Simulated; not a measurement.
# Cl16, revPBE: a self-consistent calculation at fixed positions

Program: an electronic-structure code (development build), plane waves with its own PAW datasets. The cell matches entry 1010328 of the Crystallography Open Database, at 0.983 times its volume per atom.

## Input

Lengths are in Å, energies in eV and positions fractional. Keys for the starting density, mixing and convergence are left out.

```yaml
crystal:
  lattice:
    - [8.51240514, 0.0, 0.0]
    - [0.0, 8.51240514, 0.0]
    - [0.0, 0.0, 6.0859719]
  atoms:
    - { symbol: Cl, position: [0.125, 0.167, 0.107] }
    - { symbol: Cl, position: [0.333, 0.625, 0.607] }
    - { symbol: Cl, position: [0.875, 0.833, 0.107] }
    - { symbol: Cl, position: [0.667, 0.375, 0.607] }
    - { symbol: Cl, position: [0.625, 0.333, 0.893] }
    - { symbol: Cl, position: [0.833, 0.875, 0.393] }
    - { symbol: Cl, position: [0.375, 0.667, 0.893] }
    - { symbol: Cl, position: [0.167, 0.125, 0.393] }
    - { symbol: Cl, position: [0.375, 0.333, 0.393] }
    - { symbol: Cl, position: [0.167, 0.875, 0.893] }
    - { symbol: Cl, position: [0.625, 0.667, 0.393] }
    - { symbol: Cl, position: [0.833, 0.125, 0.893] }
    - { symbol: Cl, position: [0.875, 0.167, 0.607] }
    - { symbol: Cl, position: [0.667, 0.625, 0.107] }
    - { symbol: Cl, position: [0.125, 0.833, 0.607] }
    - { symbol: Cl, position: [0.333, 0.375, 0.107] }
kpoints:
  mp_grid: { grid: [2, 2, 3], shift: [0.0, 0.0, 0.5] }
magnetization:
  spin_polarized: false
scf:
  occupations: { method: fermi_dirac }
  lower_state_search: "off"
hamiltonian:
  pseudopotentials: { kind: paw }
  xc: revpbe
basis:
  ecutwfc: 420
```

## Result

- Free energy: -17295.0584 eV per cell, -1080.9411 eV per atom (its zero depends on the PAW datasets)
- Energy extrapolated to zero smearing: -17295.0242 eV per cell
- Valence electrons: 112
- k-points at the start of the run: 6
- Spin: not polarised

Electrons near each atom are the smooth valence density's integral over a sphere (radii in Å: Cl 1.28). The spheres may overlap, only waves up to 11 Å⁻¹ are summed, and the values aren't ionic charges.

| Atom | Electrons |
|---|---|
| Cl 1 | 6.66 |
| Cl 2 | 6.66 |
| Cl 3 | 6.66 |
| Cl 4 | 6.66 |
| Cl 5 | 6.66 |
| Cl 6 | 6.66 |
| Cl 7 | 6.66 |
| Cl 8 | 6.66 |
| Cl 9 | 6.66 |
| Cl 10 | 6.66 |
| Cl 11 | 6.66 |
| Cl 12 | 6.66 |
| Cl 13 | 6.66 |
| Cl 14 | 6.66 |
| Cl 15 | 6.66 |
| Cl 16 | 6.66 |

Long-wave Fourier components of the smooth valence density, as its integral over the cell times exp(-iG·r), in electrons:

| h k l | d, Å | Re | Im |
|---|---|---|---|
| 1 1 0 | 6.019 | 33.0 | 0.00 |
| 1 -1 0 | 6.019 | 33.0 | 0.00 |
| 1 1 1 | 4.280 | 0.00 | 30.1 |
| 1 1 -1 | 4.280 | 0.00 | -30.1 |
| 1 -1 1 | 4.280 | 0.00 | -30.1 |
| 1 -1 -1 | 4.280 | 0.00 | 30.1 |
| 0 2 0 | 4.256 | -19.3 | 0.00 |
| 2 0 0 | 4.256 | -19.3 | 0.00 |
| 1 2 1 | 3.228 | 5.91 | 0.00 |
| 1 2 -1 | 3.228 | 5.91 | 0.00 |
| 1 -2 1 | 3.228 | -5.91 | 0.00 |
| 1 -2 -1 | 3.228 | -5.91 | 0.00 |
| 2 1 1 | 3.228 | -5.91 | 0.00 |
| 2 1 -1 | 3.228 | -5.91 | 0.00 |

This state isn't known to be the ground state.
